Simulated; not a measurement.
# AuRh, HSE06: a self-consistent calculation at fixed positions

Program: an electronic-structure code (development build), plane waves with its own PAW datasets. The cell is a known structure type with other elements put in, at an estimated volume. It was generated, and needn't be a real material.

## Input

Lengths are in Å, energies in eV and positions fractional. Keys for the starting density, mixing and convergence are left out.

```yaml
crystal:
  lattice:
    - [0.0, 2.50835, 2.50835]
    - [2.50835, 0.0, 2.50835]
    - [2.50835, 2.50835, 0.0]
  atoms:
    - { symbol: Au, position: [0.0, 0.0, 0.0] }
    - { symbol: Rh, position: [0.5, 0.5, 0.5] }
kpoints:
  mp_grid: { grid: [4, 4, 4], shift: [0, 0, 0] }
magnetization:
  spin_polarized: false
scf:
  occupations: { method: fermi_dirac }
hamiltonian:
  pseudopotentials: { kind: paw }
  xc: hse06
basis:
  ecutwfc: 420
```

## Result

The hybrid ran on the mesh above. Its free energy and density were then corrected to a 6×6×6 mesh, by adding the change that a PBE run showed between the two meshes.

- Free energy: -19554.9930 eV per cell, -9777.4965 eV per atom (its zero depends on the PAW datasets)
- Valence electrons: 36
- k-points at the start of the run: 8
- Spin: not polarised

Electrons near each atom are the smooth valence density's integral over a sphere (radii in Å: Au 1.40, Rh 1.40). The spheres may overlap, only waves up to 11 Å⁻¹ are summed, and the values aren't ionic charges.

| Atom | Electrons |
|---|---|
| Au 1 | 18.26 |
| Rh 2 | 16.58 |

Long-wave Fourier components of the smooth valence density, as its integral over the cell times exp(-iG·r), in electrons:

| h k l | d, Å | Re | Im |
|---|---|---|---|
| 0 0 1 | 2.896 | 0.92 | 0.00 |
| 0 1 0 | 2.896 | 0.92 | 0.00 |
| 1 0 0 | 2.896 | 0.92 | 0.00 |
| 1 1 1 | 2.896 | 0.92 | 0.00 |
| 0 1 1 | 2.508 | 18.7 | 0.00 |
| 1 0 1 | 2.508 | 18.7 | 0.00 |
| 1 1 0 | 2.508 | 18.7 | 0.00 |
| 0 1 -1 | 1.774 | 11.1 | 0.00 |
| 1 0 -1 | 1.774 | 11.1 | 0.00 |
| 1 1 2 | 1.774 | 11.1 | 0.00 |
| 1 -1 0 | 1.774 | 11.1 | 0.00 |
| 1 2 1 | 1.774 | 11.1 | 0.00 |
| 2 1 1 | 1.774 | 11.1 | 0.00 |
| 0 0 2 | 1.448 | 6.91 | 0.00 |

This state isn't known to be the ground state.
